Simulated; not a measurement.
# Fe6Si6Mg, PBE: a self-consistent calculation at fixed positions

Program: an electronic-structure code (development build), plane waves with its own PAW datasets. The cell is a known structure type with other elements put in, then strained and with its atoms displaced. It was generated, and needn't be a real material.

## Input

Lengths are in Å, energies in eV and positions fractional. Keys for the starting density, mixing and convergence are left out.

```yaml
crystal:
  lattice:
    - [2.505929, 4.265357, -0.022405]
    - [-2.408573, 4.209148, -0.019148]
    - [-0.005172, -0.038091, 7.876571]
  atoms:
    - { symbol: Fe, position: [0.491764, 0.517102, 0.260963] }
    - { symbol: Fe, position: [0.489112, 0.999001, 0.251514] }
    - { symbol: Fe, position: [0.013348, 0.517083, 0.247052] }
    - { symbol: Fe, position: [0.9868, 0.515072, 0.750651] }
    - { symbol: Fe, position: [0.504229, 0.004079, 0.738288] }
    - { symbol: Fe, position: [0.506418, 0.487264, 0.764038] }
    - { symbol: Si, position: [0.347699, 0.319074, 0.989656] }
    - { symbol: Si, position: [0.666051, 0.689976, 0.011132] }
    - { symbol: Mg, position: [0.992982, 0.004474, 0.979903] }
    - { symbol: Si, position: [0.993444, 0.01328, 0.344548] }
    - { symbol: Si, position: [0.985992, 0.009616, 0.657995] }
    - { symbol: Si, position: [0.334213, 0.334475, 0.503556] }
    - { symbol: Si, position: [0.678507, 0.663516, 0.496971] }
kpoints:
  mp_grid: { grid: [4, 4, 3], shift: [0.0, 0.0, 0.5] }
magnetization:
  spin_polarized: false
scf:
  occupations: { method: fermi_dirac }
  lower_state_search: "off"
hamiltonian:
  pseudopotentials: { kind: paw }
  xc: pbe
basis:
  ecutwfc: 420
```

## Result

- Free energy: -32625.0231 eV per cell, -2509.6172 eV per atom (its zero depends on the PAW datasets)
- Energy extrapolated to zero smearing: -32624.7170 eV per cell
- Valence electrons: 130
- k-points at the start of the run: 26
- Spin: not polarised

Electrons near each atom are the smooth valence density's integral over a sphere (radii in Å: Fe 1.40, Si 1.40, Mg 1.40). The spheres may overlap, only waves up to 11 Å⁻¹ are summed, and the values aren't ionic charges.

| Atom | Electrons |
|---|---|
| Fe 1 | 16.30 |
| Fe 2 | 16.35 |
| Fe 3 | 16.27 |
| Fe 4 | 16.29 |
| Fe 5 | 16.39 |
| Fe 6 | 16.30 |
| Si 7 | 3.77 |
| Si 8 | 3.75 |
| Mg 9 | 9.09 |
| Si 10 | 3.49 |
| Si 11 | 3.56 |
| Si 12 | 3.68 |
| Si 13 | 3.69 |

Long-wave Fourier components of the smooth valence density, as its integral over the cell times exp(-iG·r), in electrons:

| h k l | d, Å | Re | Im |
|---|---|---|---|
| 0 0 1 | 7.876 | 4.92 | 1.15 |
| 1 0 0 | 4.293 | -18.9 | 0.10 |
| 1 1 0 | 4.236 | -18.7 | 2.55 |
| 0 1 0 | 4.209 | -18.0 | 2.31 |
| 0 0 2 | 3.938 | -64.2 | 4.05 |
| 1 0 -1 | 3.779 | 11.0 | -0.72 |
| 1 0 1 | 3.760 | 2.21 | 1.31 |
| 1 1 -1 | 3.746 | 7.57 | -0.47 |
| 0 1 -1 | 3.718 | 1.26 | -1.09 |
| 1 1 1 | 3.716 | 5.66 | 1.13 |
| 0 1 1 | 3.706 | 7.78 | 0.77 |
| 1 0 -2 | 2.911 | 26.1 | 1.60 |
| 1 1 -2 | 2.898 | 26.3 | -8.77 |
| 1 0 2 | 2.894 | 26.3 | 0.26 |

This state isn't known to be the ground state.
